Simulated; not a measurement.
# Cd8Mo4P8, PBE: a self-consistent calculation at fixed positions

Program: an electronic-structure code (development build), plane waves with its own PAW datasets. The cell is a slab in vacuum. It was generated, and needn't be a real material.

## Input

Lengths are in Å, energies in eV and positions fractional. Keys for the starting density, mixing and convergence are left out.

```yaml
crystal:
  lattice:
    - [4.097356, 0.0, 0.0]
    - [1.949165, 3.510384, 0.0]
    - [0.0, 0.0, 34.258593]
  atoms:
    - { symbol: Cd, position: [0.295946, 0.366326, 0.023652] }
    - { symbol: Cd, position: [0.262731, 0.457978, 0.223575] }
    - { symbol: Cd, position: [0.286518, 0.366486, 0.418715] }
    - { symbol: Cd, position: [0.255509, 0.39577, 0.619562] }
    - { symbol: Cd, position: [0.686364, 0.683607, 0.161908] }
    - { symbol: Cd, position: [0.700069, 0.646992, 0.359603] }
    - { symbol: Cd, position: [0.606942, 0.70119, 0.562504] }
    - { symbol: Cd, position: [0.706114, 0.69785, 0.755711] }
    - { symbol: Mo, position: [0.995978, 0.946366, 0.103172] }
    - { symbol: Mo, position: [0.057726, 0.987324, 0.306349] }
    - { symbol: Mo, position: [0.87045, 0.134931, 0.48876] }
    - { symbol: Mo, position: [0.952318, 0.038437, 0.699046] }
    - { symbol: P, position: [0.288929, 0.37907, 0.142025] }
    - { symbol: P, position: [0.278203, 0.268354, 0.343486] }
    - { symbol: P, position: [0.198088, 0.47431, 0.544457] }
    - { symbol: P, position: [0.317398, 0.424684, 0.736189] }
    - { symbol: P, position: [0.780719, 0.701065, 0.051585] }
    - { symbol: P, position: [0.536554, 0.646667, 0.253137] }
    - { symbol: P, position: [0.546638, 0.764197, 0.449074] }
    - { symbol: P, position: [0.608158, 0.863665, 0.637856] }
kpoints:
  mp_grid: { grid: [5, 5, 1], shift: [0.5, 0.0, 0.0] }
magnetization:
  spin_polarized: false
scf:
  occupations: { method: fermi_dirac }
  lower_state_search: "off"
hamiltonian:
  pseudopotentials: { kind: paw }
  xc: pbe
basis:
  ecutwfc: 420
```

## Result

- Free energy: -91886.5047 eV per cell, -4594.3252 eV per atom (its zero depends on the PAW datasets)
- Energy extrapolated to zero smearing: -91886.1826 eV per cell
- Valence electrons: 256
- k-points at the start of the run: 13
- Spin: not polarised

Electrons near each atom are the smooth valence density's integral over a sphere (radii in Å: Cd 1.40, Mo 1.40, P 1.39). The spheres may overlap, only waves up to 11 Å⁻¹ are summed, and the values aren't ionic charges.

| Atom | Electrons |
|---|---|
| Cd 1 | 18.98 |
| Cd 2 | 19.25 |
| Cd 3 | 18.94 |
| Cd 4 | 19.29 |
| Cd 5 | 19.04 |
| Cd 6 | 19.20 |
| Cd 7 | 19.12 |
| Cd 8 | 18.99 |
| Mo 9 | 12.53 |
| Mo 10 | 12.67 |
| Mo 11 | 12.25 |
| Mo 12 | 12.37 |
| P 13 | 4.90 |
| P 14 | 5.36 |
| P 15 | 4.82 |
| P 16 | 4.83 |
| P 17 | 4.90 |
| P 18 | 5.39 |
| P 19 | 4.65 |
| P 20 | 5.13 |

Long-wave Fourier components of the smooth valence density, as its integral over the cell times exp(-iG·r), in electrons:

| h k l | d, Å | Re | Im |
|---|---|---|---|
| 0 0 1 | 34.259 | -49.0 | -38.8 |
| 0 0 2 | 17.129 | -12.0 | -44.7 |
| 0 0 3 | 11.419 | 15.4 | -29.0 |
| 0 0 4 | 8.565 | 1.85 | -4.59 |
| 0 0 5 | 6.852 | 28.0 | 22.6 |
| 0 0 6 | 5.710 | -12.8 | -18.7 |
| 0 0 7 | 4.894 | 10.2 | -36.3 |
| 0 0 8 | 4.282 | 20.1 | -1.70 |
| 0 0 9 | 3.807 | 12.9 | -7.60 |
| 1 0 0 | 3.582 | -10.6 | -5.03 |
| 1 0 1 | 3.563 | -6.50 | -7.00 |
| 1 0 -1 | 3.563 | 22.6 | -4.95 |
| 0 1 0 | 3.510 | -44.8 | 16.4 |
| 1 0 2 | 3.506 | -10.6 | -13.9 |

This state isn't known to be the ground state.
